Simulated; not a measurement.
# Br3H2, PBE: a self-consistent calculation at fixed positions

Program: an electronic-structure code (development build), plane waves with its own PAW datasets. The cell is a crystal's, with a point defect. It was generated, and needn't be a real material.

## Input

Lengths are in Å, energies in eV and positions fractional. Keys for the starting density, mixing and convergence are left out.

```yaml
crystal:
  lattice:
    - [-3.179818, 6.361091, 3.175925]
    - [3.143708, -0.016541, 3.172897]
    - [3.148989, 3.176042, -0.021822]
  atoms:
    - { symbol: Br, position: [0.105601, 0.358637, 0.27629] }
    - { symbol: Br, position: [0.400375, 0.104785, 0.682398] }
    - { symbol: Br, position: [0.847559, 0.660638, 0.729854] }
    - { symbol: H, position: [0.015245, 0.018638, 0.949364] }
    - { symbol: H, position: [0.543486, 0.544422, 0.886437] }
kpoints:
  mp_grid: { grid: [3, 5, 5], shift: [0.5, 0.5, 0.5] }
magnetization:
  spin_polarized: false
scf:
  occupations: { method: fermi_dirac }
  lower_state_search: "off"
hamiltonian:
  pseudopotentials: { kind: paw }
  xc: pbe
basis:
  ecutwfc: 420
```

## Result

- Free energy: -8376.5997 eV per cell, -1675.3199 eV per atom (its zero depends on the PAW datasets)
- Energy extrapolated to zero smearing: -8376.5154 eV per cell
- Valence electrons: 23
- k-points at the start of the run: 38
- Spin: not polarised

Electrons near each atom are the smooth valence density's integral over a sphere (radii in Å: Br 1.40, H 0.66). The spheres may overlap, only waves up to 11 Å⁻¹ are summed, and the values aren't ionic charges.

| Atom | Electrons |
|---|---|
| Br 1 | 5.78 |
| Br 2 | 5.81 |
| Br 3 | 5.80 |
| H 4 | 0.35 |
| H 5 | 0.37 |

Long-wave Fourier components of the smooth valence density, as its integral over the cell times exp(-iG·r), in electrons:

| h k l | d, Å | Re | Im |
|---|---|---|---|
| 1 0 0 | 7.343 | 3.27 | -2.14 |
| 1 0 1 | 3.840 | -2.94 | -2.96 |
| 0 1 0 | 3.837 | -1.41 | -2.07 |
| 0 1 1 | 3.798 | -4.66 | 4.17 |
| 0 0 1 | 3.677 | -1.65 | 4.07 |
| 2 0 0 | 3.671 | 1.89 | 3.10 |
| 1 -1 0 | 3.669 | 1.50 | -3.36 |
| 1 1 1 | 3.643 | 2.68 | -3.33 |
| 1 1 0 | 3.184 | -8.31 | -0.89 |
| 2 0 1 | 3.182 | -7.88 | -1.84 |
| 1 -1 -1 | 3.155 | -7.29 | 0.08 |
| 1 0 -1 | 2.921 | 2.86 | 3.35 |
| 2 -1 0 | 2.914 | 3.25 | 4.12 |
| 2 1 1 | 2.906 | 1.50 | 2.25 |

This state isn't known to be the ground state.
